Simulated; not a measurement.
# SrN2C, PBE: a self-consistent calculation at fixed positions

Program: an electronic-structure code (development build), plane waves with its own PAW datasets. The cell matches entry 2204347 of the Crystallography Open Database, at 1.002 times its volume per atom.

## Input

Lengths are in Å, energies in eV and positions fractional. Keys for the starting density, mixing and convergence are left out.

```yaml
crystal:
  lattice:
    - [1.987654, 3.442716, 0.0]
    - [-1.987654, 3.442716, 0.0]
    - [-1.987654, 1.147569, 5.011988]
  atoms:
    - { symbol: Sr, position: [0.5, 0.0, 0.5001] }
    - { symbol: "N", position: [0.082, 0.836, 0.246] }
    - { symbol: "N", position: [0.918, 0.164, 0.754] }
    - { symbol: C, position: [0.0, 0.0, 0.0] }
kpoints:
  mp_grid: { grid: [5, 6, 4], shift: [0.0, 0.0, 0.5] }
magnetization:
  spin_polarized: false
scf:
  occupations: { method: methfessel_paxton, width: 0.0171 }
  lower_state_search: "off"
hamiltonian:
  pseudopotentials: { kind: paw }
  xc: pbe
basis:
  ecutwfc: 420
```

## Result

- Free energy: -4566.5563 eV per cell, -1141.6391 eV per atom (its zero depends on the PAW datasets)
- Energy extrapolated to zero smearing: -4566.5563 eV per cell
- Valence electrons: 24
- k-points at the start of the run: 60
- Spin: not polarised

Electrons near each atom are the smooth valence density's integral over a sphere (radii in Å: Sr 1.40, N 1.02, C 1.06). The spheres may overlap, only waves up to 11 Å⁻¹ are summed, and the values aren't ionic charges.

| Atom | Electrons |
|---|---|
| Sr 1 | 8.06 |
| N 2 | 5.33 |
| N 3 | 5.33 |
| C 4 | 5.23 |

Long-wave Fourier components of the smooth valence density, as the integral over the cell of the density times exp(-iG·r), in electrons:

| h k l | d, Å | Re | Im |
|---|---|---|---|
| 0 0 1 | 5.012 | -3.90 | 0.00 |
| 0 1 1 | 3.356 | 3.78 | 0.00 |
| 1 0 0 | 3.356 | 3.78 | 0.00 |
| 1 1 0 | 3.356 | 3.78 | 0.00 |
| 0 1 0 | 3.130 | 10.9 | 0.00 |
| 1 0 -1 | 3.130 | 10.9 | 0.00 |
| 1 1 1 | 3.130 | 10.9 | 0.00 |
| 1 0 1 | 2.539 | 2.64 | 0.00 |
| 1 1 -1 | 2.539 | 2.64 | 0.00 |
| 0 1 2 | 2.539 | 2.64 | 0.00 |
| 0 0 2 | 2.506 | -0.55 | 0.00 |
| 0 1 -1 | 2.265 | -6.03 | 0.00 |
| 1 0 -2 | 2.265 | -6.03 | 0.00 |
| 1 1 2 | 2.265 | -6.03 | 0.00 |

This state isn't known to be the ground state.
